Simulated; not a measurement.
# Th2TeN2, a composed functional: a self-consistent calculation at fixed positions

Program: an electronic-structure code (development build), plane waves with its own PAW datasets. The cell is strained, with displaced atoms. It was generated, and needn't be a real material.

## Input

Lengths are in Å, energies in eV and positions fractional. Keys for the starting density, mixing and convergence are left out.

```yaml
crystal:
  lattice:
    - [0.12136, 4.165481, -0.148088]
    - [4.063598, 0.12136, -0.113625]
    - [2.273079, 2.378797, -6.684224]
  atoms:
    - { symbol: Th, position: [0.301049, 0.367684, 0.311579] }
    - { symbol: Th, position: [0.655162, 0.533198, 0.735052] }
    - { symbol: Te, position: [0.909744, 0.956303, 0.987625] }
    - { symbol: "N", position: [0.227298, 0.723536, 0.511703] }
    - { symbol: "N", position: [0.757171, 0.319213, 0.501643] }
kpoints:
  mp_grid: { grid: [5, 5, 3], shift: [0.0, 0.5, 0.0] }
magnetization:
  spin_polarized: false
scf:
  occupations: { method: fermi_dirac }
  lower_state_search: "off"
hamiltonian:
  pseudopotentials: { kind: paw }
  xc: { exchange: r2scan, correlation: pbesol }
basis:
  ecutwfc: 500
```

## Result

- Free energy: -34304.7467 eV per cell, -6860.9493 eV per atom (its zero depends on the PAW datasets)
- Energy extrapolated to zero smearing: -34304.7466 eV per cell
- Valence electrons: 50
- k-points at the start of the run: 38
- Spin: not polarised

Electrons near each atom are the smooth valence density's integral over a sphere (radii in Å: Th 1.40, Te 1.40, N 1.02). The spheres may overlap, only waves up to 11 Å⁻¹ are summed, and the values aren't ionic charges.

| Atom | Electrons |
|---|---|
| Th 1 | 8.65 |
| Th 2 | 8.75 |
| Te 3 | 14.38 |
| N 4 | 4.89 |
| N 5 | 5.06 |

Long-wave Fourier components of the smooth valence density, as its integral over the cell times exp(-iG·r), in electrons:

| h k l | d, Å | Re | Im |
|---|---|---|---|
| 0 0 1 | 6.534 | 0.08 | 2.17 |
| 1 0 1 | 4.039 | -0.54 | 7.21 |
| 0 1 1 | 3.931 | 9.93 | 3.04 |
| 1 0 0 | 3.881 | 5.42 | 5.59 |
| 0 1 0 | 3.816 | -0.94 | 0.40 |
| 0 0 2 | 3.267 | 10.0 | 3.27 |
| 1 0 2 | 3.115 | 14.2 | 5.46 |
| 0 1 2 | 3.048 | 15.0 | 4.52 |
| 1 1 1 | 2.986 | 6.30 | 10.6 |
| 1 0 -1 | 2.907 | 13.9 | 6.23 |
| 0 1 -1 | 2.893 | 15.6 | 3.75 |
| 1 -1 0 | 2.823 | 7.51 | 0.39 |
| 1 1 2 | 2.811 | 8.42 | 5.92 |
| 1 1 0 | 2.629 | 11.0 | 5.50 |

This state isn't known to be the ground state.
